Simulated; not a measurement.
# Li4Fe2Ga2O8, r2SCAN: a self-consistent calculation at fixed positions

Program: an electronic-structure code (development build), plane waves with its own PAW datasets. The cell is a known structure type with other elements put in, then strained and with its atoms displaced. It was generated, and needn't be a real material.

## Input

Lengths are in Å, energies in eV and positions fractional. Keys for the starting density, mixing and convergence are left out.

```yaml
crystal:
  lattice:
    - [6.303135, 0.0868, -0.066245]
    - [0.073993, 5.375978, 0.010921]
    - [-0.052469, 0.010147, 4.874855]
  atoms:
    - { symbol: Li, position: [0.249975, 0.34124, 0.991544] }
    - { symbol: Li, position: [0.248795, 0.671267, 0.453982] }
    - { symbol: Li, position: [0.762304, 0.333576, 0.977966] }
    - { symbol: Li, position: [0.740735, 0.657464, 0.508126] }
    - { symbol: Fe, position: [0.497446, 0.841957, 0.976317] }
    - { symbol: Fe, position: [0.012234, 0.16782, 0.514352] }
    - { symbol: Ga, position: [0.989109, 0.816074, 0.98282] }
    - { symbol: Ga, position: [0.51026, 0.191295, 0.540372] }
    - { symbol: O, position: [0.231375, 0.719007, 0.88647] }
    - { symbol: O, position: [0.286724, 0.323746, 0.389698] }
    - { symbol: O, position: [0.768896, 0.709046, 0.875968] }
    - { symbol: O, position: [0.701138, 0.365596, 0.412687] }
    - { symbol: O, position: [0.005714, 0.155485, 0.942818] }
    - { symbol: O, position: [0.520137, 0.861275, 0.408145] }
    - { symbol: O, position: [0.509711, 0.187396, 0.866111] }
    - { symbol: O, position: [0.994741, 0.814298, 0.347613] }
kpoints:
  mp_grid: { grid: [3, 4, 4], shift: [0.5, 0.5, 0.5] }
magnetization:
  spin_polarized: false
scf:
  occupations: { method: fermi_dirac, width: 0.0226 }
  lower_state_search: "off"
hamiltonian:
  pseudopotentials: { kind: paw }
  xc: r2scan
basis:
  ecutwfc: 500
```

## Result

- Free energy: -21921.3573 eV per cell, -1370.0848 eV per atom (its zero depends on the PAW datasets)
- Energy extrapolated to zero smearing: -21921.3432 eV per cell
- Valence electrons: 118
- k-points at the start of the run: 24
- Spin: not polarised

Electrons near each atom are the smooth valence density's integral over a sphere (radii in Å: Li 1.40, Fe 1.40, Ga 1.40, O 0.95). The spheres may overlap, only waves up to 11 Å⁻¹ are summed, and the values aren't ionic charges.

| Atom | Electrons |
|---|---|
| Li 1 | 3.78 |
| Li 2 | 3.83 |
| Li 3 | 3.89 |
| Li 4 | 5.08 |
| Fe 5 | 15.94 |
| Fe 6 | 15.28 |
| Ga 7 | 14.92 |
| Ga 8 | 15.13 |
| O 9 | 5.84 |
| O 10 | 5.79 |
| O 11 | 5.93 |
| O 12 | 5.81 |
| O 13 | 5.74 |
| O 14 | 5.68 |
| O 15 | 5.94 |
| O 16 | 5.75 |

Long-wave Fourier components of the smooth valence density, as its integral over the cell times exp(-iG·r), in electrons:

| h k l | d, Å | Re | Im |
|---|---|---|---|
| 1 0 0 | 6.300 | -1.62 | 1.17 |
| 0 1 0 | 5.374 | 20.5 | 0.69 |
| 0 0 1 | 4.874 | 0.30 | 6.54 |
| 1 1 0 | 4.146 | -1.18 | 0.47 |
| 1 -1 0 | 4.034 | 2.58 | -2.59 |
| 1 0 -1 | 3.896 | 2.32 | 2.71 |
| 1 0 1 | 3.816 | -0.83 | -3.65 |
| 0 1 1 | 3.619 | 5.02 | 36.1 |
| 0 1 -1 | 3.602 | 3.18 | 28.8 |
| 1 1 -1 | 3.174 | -3.05 | 1.71 |
| 2 0 0 | 3.150 | 34.7 | -3.70 |
| 1 1 1 | 3.142 | -2.90 | -0.86 |
| 1 -1 -1 | 3.134 | -5.80 | 4.64 |
| 1 -1 1 | 3.082 | -3.58 | -1.06 |

This state isn't known to be the ground state.
